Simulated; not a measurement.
# P2Pd2Y, PBEsol with spin-orbit coupling: a self-consistent calculation at fixed positions

Program: an electronic-structure code (development build), plane waves with its own PAW datasets. The cell is a known structure type with other elements put in, then strained and with its atoms displaced. It was generated, and needn't be a real material.

## Input

Lengths are in Å, energies in eV and positions fractional. Keys for the starting density, mixing and convergence are left out.

```yaml
crystal:
  lattice:
    - [-0.006112, 3.83778, 0.006273]
    - [3.847423, -0.006112, -0.032597]
    - [1.960069, 1.908248, -4.673878]
  atoms:
    - { symbol: P, position: [0.376347, 0.37623, 0.252834] }
    - { symbol: P, position: [0.621989, 0.62189, 0.757414] }
    - { symbol: Pd, position: [0.75711, 0.252137, 0.501101], spin: 1, spin_axis: [0.36193, 0.35236, -0.86304] }
    - { symbol: Pd, position: [0.257413, 0.739124, 0.492512], spin: 1, spin_axis: [0.36193, 0.35236, -0.86304] }
    - { symbol: "Y", position: [0.988389, 0.979807, 0.005288] }
kpoints:
  mp_grid: { grid: [5, 5, 4], shift: [0.0, 0.5, 0.5] }
magnetization:
  noncollinear: true
  spin_orbit: true
scf:
  occupations: { method: methfessel_paxton, width: 0.0788 }
hamiltonian:
  pseudopotentials: { kind: paw_fr }
  xc: pbesol
basis:
  ecutwfc: 420
```

## Result

- Free energy: -19096.6437 eV per cell, -3819.3287 eV per atom (its zero depends on the PAW datasets)
- Energy extrapolated to zero smearing: -19096.6438 eV per cell
- Valence electrons: 57
- k-points at the start of the run: 100
- Spin: spinor wavefunctions, with every site's spin moment under 0.01 μB

Electrons near each atom are the smooth valence density's integral over a sphere (radii in Å: P 1.39, Pd 1.40, Y 1.40). The spheres may overlap, only waves up to 11 Å⁻¹ are summed, and the values aren't ionic charges.

| Atom | Electrons |
|---|---|
| P 1 | 5.72 |
| P 2 | 5.53 |
| Pd 3 | 18.22 |
| Pd 4 | 18.23 |
| Y 5 | 9.12 |

Long-wave Fourier components of the smooth valence density, as its integral over the cell times exp(-iG·r), in electrons:

| h k l | d, Å | Re | Im |
|---|---|---|---|
| 0 0 1 | 4.660 | -21.7 | -0.87 |
| 0 1 1 | 3.577 | 4.67 | 0.78 |
| 1 0 0 | 3.553 | 2.81 | 0.46 |
| 1 0 1 | 3.545 | 2.21 | 0.37 |
| 0 1 0 | 3.535 | 1.72 | 0.76 |
| 1 -1 0 | 2.721 | -14.0 | 1.33 |
| 1 1 1 | 2.713 | -14.0 | 0.67 |
| 0 1 2 | 2.437 | 3.53 | 0.03 |
| 1 0 -1 | 2.418 | 5.75 | 0.43 |
| 1 0 2 | 2.411 | 6.23 | -0.06 |
| 0 1 -1 | 2.397 | 5.34 | 0.67 |
| 1 -1 -1 | 2.365 | 22.2 | -1.81 |
| 1 1 2 | 2.354 | 22.0 | 0.90 |
| 1 -1 1 | 2.336 | 21.9 | -1.30 |

This state isn't known to be the ground state.
